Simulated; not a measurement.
# OC3H8, a composed functional: a self-consistent calculation at fixed positions

Program: an electronic-structure code (development build), plane waves with its own PAW datasets. The system is an isolated atom, molecule or cluster in a periodic box.

## Input

Lengths are in Å, energies in eV and positions fractional. Keys for the starting density, mixing and convergence are left out.

```yaml
crystal:
  lattice:
    - [10.840109, 0.0, 0.0]
    - [0.0, 11.564013, 0.0]
    - [0.0, 0.0, 10.675971]
  atoms:
    - { symbol: O, position: [0.531926579, 0.417170748, 0.356040915] }
    - { symbol: C, position: [0.443476314, 0.492508647, 0.406186578] }
    - { symbol: C, position: [0.466197758, 0.506421892, 0.53519318] }
    - { symbol: C, position: [0.579772708, 0.581922186, 0.55533343] }
    - { symbol: H, position: [0.490657836, 0.328699263, 0.367777552] }
    - { symbol: H, position: [0.350649842, 0.470188228, 0.39027917] }
    - { symbol: H, position: [0.464112277, 0.573588217, 0.356208665] }
    - { symbol: H, position: [0.380130774, 0.546102866, 0.580098132] }
    - { symbol: H, position: [0.481026686, 0.422675564, 0.573350164] }
    - { symbol: H, position: [0.649350158, 0.556436125, 0.491520102] }
    - { symbol: H, position: [0.614654902, 0.573596658, 0.643959085] }
    - { symbol: H, position: [0.548802519, 0.671300737, 0.550545] }
kpoints:
  mp_grid: { grid: [1, 1, 1], shift: [0.0, 0.0, 0.0] }
magnetization:
  spin_polarized: false
scf:
  occupations: { method: fermi_dirac, width: 0.0148 }
  lower_state_search: "off"
hamiltonian:
  pseudopotentials: { kind: paw }
  xc: { exchange: pbe, correlation: lyp }
basis:
  ecutwfc: 420
```

## Result

- Free energy: -1447.7640 eV per cell, -120.6470 eV per atom (its zero depends on the PAW datasets)
- Energy extrapolated to zero smearing: -1447.7640 eV per cell
- Valence electrons: 26
- k-points at the start of the run: 1
- Spin: not polarised

Electrons near each atom are the smooth valence density's integral over a sphere (radii in Å: O 0.95, C 1.06, H 0.66). The spheres may overlap, only waves up to 11 Å⁻¹ are summed, and the values aren't ionic charges.

| Atom | Electrons |
|---|---|
| O 1 | 5.84 |
| C 2 | 5.06 |
| C 3 | 4.83 |
| C 4 | 4.75 |
| H 5 | 0.74 |
| H 6 | 0.94 |
| H 7 | 0.88 |
| H 8 | 0.83 |
| H 9 | 0.92 |
| H 10 | 0.92 |
| H 11 | 0.97 |
| H 12 | 0.88 |

Long-wave Fourier components of the smooth valence density, as its integral over the cell times exp(-iG·r), in electrons:

| h k l | d, Å | Re | Im |
|---|---|---|---|
| 0 1 0 | 11.564 | -22.5 | -0.17 |
| 1 0 0 | 10.840 | -22.8 | 0.90 |
| 0 0 1 | 10.676 | -20.2 | -4.78 |
| 1 1 0 | 7.909 | 18.6 | 0.33 |
| 1 -1 0 | 7.909 | 20.7 | -0.93 |
| 0 1 1 | 7.844 | 13.7 | 3.33 |
| 0 1 -1 | 7.844 | 21.5 | -4.93 |
| 1 0 1 | 7.606 | 16.6 | 3.99 |
| 1 0 -1 | 7.606 | 18.6 | -5.27 |
| 1 1 1 | 6.355 | -9.88 | -4.37 |
| 1 1 -1 | 6.355 | -18.6 | 5.38 |
| 1 -1 1 | 6.355 | -18.9 | -3.26 |
| 1 -1 -1 | 6.355 | -13.8 | 2.86 |
| 0 2 0 | 5.782 | 14.4 | 0.47 |

This state isn't known to be the ground state.
